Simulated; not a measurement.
# PrPb2, a composed functional: a self-consistent calculation at fixed positions

Program: an electronic-structure code (development build), plane waves with its own PAW datasets. The cell is a crystal's, with a point defect. It was generated, and needn't be a real material.

## Input

Lengths are in Å, energies in eV and positions fractional. Keys for the starting density, mixing and convergence are left out.

```yaml
crystal:
  lattice:
    - [0.001861, 3.882464, -0.020306]
    - [3.889725, 0.001861, 0.030745]
    - [1.891373, 1.978106, -6.91382]
  atoms:
    - { symbol: Pr, position: [0.936647, 0.962497, 0.978389] }
    - { symbol: Pb, position: [0.384164, 0.430745, 0.359667] }
    - { symbol: Pb, position: [0.66292, 0.717417, 0.628722] }
kpoints:
  mp_grid: { grid: [5, 5, 3], shift: [0.5, 0.5, 0.5] }
magnetization:
  spin_polarized: false
scf:
  occupations: { method: cold, width: 0.1822 }
hamiltonian:
  pseudopotentials: { kind: paw }
  xc: { exchange: r2scan, correlation: pbe }
basis:
  ecutwfc: 500
```

## Result

- Free energy: -30784.1235 eV per cell, -10261.3745 eV per atom (its zero depends on the PAW datasets)
- Energy extrapolated to zero smearing: -30784.0974 eV per cell
- Valence electrons: 41
- k-points at the start of the run: 38
- Spin: not polarised

Electrons near each atom are the smooth valence density's integral over a sphere (radii in Å: Pr 1.40, Pb 1.40). The spheres may overlap, only waves up to 11 Å⁻¹ are summed, and the values aren't ionic charges.

| Atom | Electrons |
|---|---|
| Pr 1 | 10.35 |
| Pb 2 | 12.01 |
| Pb 3 | 12.01 |

Long-wave Fourier components of the smooth valence density, as its integral over the cell times exp(-iG·r), in electrons:

| h k l | d, Å | Re | Im |
|---|---|---|---|
| 0 0 1 | 6.918 | -5.56 | 0.86 |
| 0 1 0 | 3.760 | -3.19 | 6.84 |
| 1 0 1 | 3.748 | 3.44 | 4.03 |
| 0 1 1 | 3.729 | 3.74 | 3.99 |
| 1 0 0 | 3.728 | -4.96 | 4.53 |
| 0 0 2 | 3.459 | 4.35 | 1.63 |
| 0 1 -1 | 2.997 | 18.5 | -6.61 |
| 1 0 2 | 2.986 | 16.8 | 2.50 |
| 1 0 -1 | 2.955 | 19.7 | -1.28 |
| 0 1 2 | 2.950 | 16.3 | -2.14 |
| 1 1 1 | 2.749 | 13.3 | -3.04 |
| 1 -1 0 | 2.746 | 17.7 | 5.05 |
| 1 -1 1 | 2.569 | -3.81 | -1.66 |
| 1 1 0 | 2.558 | 1.40 | 4.00 |

This state isn't known to be the ground state.
